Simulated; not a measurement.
# SeLa, PBE: a self-consistent calculation at fixed positions

Program: an electronic-structure code (development build), plane waves with its own PAW datasets. The cell is a known structure type with other elements put in, at an estimated volume. It was generated, and needn't be a real material.

## Input

Lengths are in Å, energies in eV and positions fractional. Keys for the starting density, mixing and convergence are left out.

```yaml
crystal:
  lattice:
    - [0.0, 2.95803, 2.95803]
    - [2.95803, 0.0, 2.95803]
    - [2.95803, 2.95803, 0.0]
  atoms:
    - { symbol: Se, position: [0.5, 0.5, 0.5] }
    - { symbol: La, position: [0.0, 0.0, 0.0] }
kpoints:
  mp_grid: { grid: [5, 5, 5], shift: [0.0, 0.0, 0.0] }
magnetization:
  spin_polarized: false
scf:
  occupations: { method: fermi_dirac, width: 0.0256 }
  lower_state_search: "off"
hamiltonian:
  pseudopotentials: { kind: paw }
  xc: pbe
basis:
  ecutwfc: 420
```

## Result

- Free energy: -11723.0495 eV per cell, -5861.5248 eV per atom (its zero depends on the PAW datasets)
- Energy extrapolated to zero smearing: -11723.0462 eV per cell
- Valence electrons: 27
- k-points at the start of the run: 10
- Spin: not polarised

Electrons near each atom are the smooth valence density's integral over a sphere (radii in Å: Se 1.40, La 1.40). The spheres may overlap, only waves up to 11 Å⁻¹ are summed, and the values aren't ionic charges.

| Atom | Electrons |
|---|---|
| Se 1 | 15.30 |
| La 2 | 8.27 |

Long-wave Fourier components of the smooth valence density, as its integral over the cell times exp(-iG·r), in electrons:

| h k l | d, Å | Re | Im |
|---|---|---|---|
| 1 1 1 | 3.416 | -6.91 | 0.00 |
| 0 0 1 | 3.416 | -6.91 | 0.00 |
| 0 1 0 | 3.416 | -6.91 | 0.00 |
| 1 0 0 | 3.416 | -6.91 | 0.00 |
| 0 1 1 | 2.958 | 14.7 | 0.00 |
| 1 0 1 | 2.958 | 14.7 | 0.00 |
| 1 1 0 | 2.958 | 14.7 | 0.00 |
| 1 1 2 | 2.092 | 9.79 | 0.00 |
| 1 2 1 | 2.092 | 9.79 | 0.00 |
| 1 -1 0 | 2.092 | 9.79 | 0.00 |
| 2 1 1 | 2.092 | 9.79 | 0.00 |
| 0 1 -1 | 2.092 | 9.79 | 0.00 |
| 1 0 -1 | 2.092 | 9.79 | 0.00 |
| 0 1 2 | 1.784 | -6.01 | 0.00 |

This state isn't known to be the ground state.
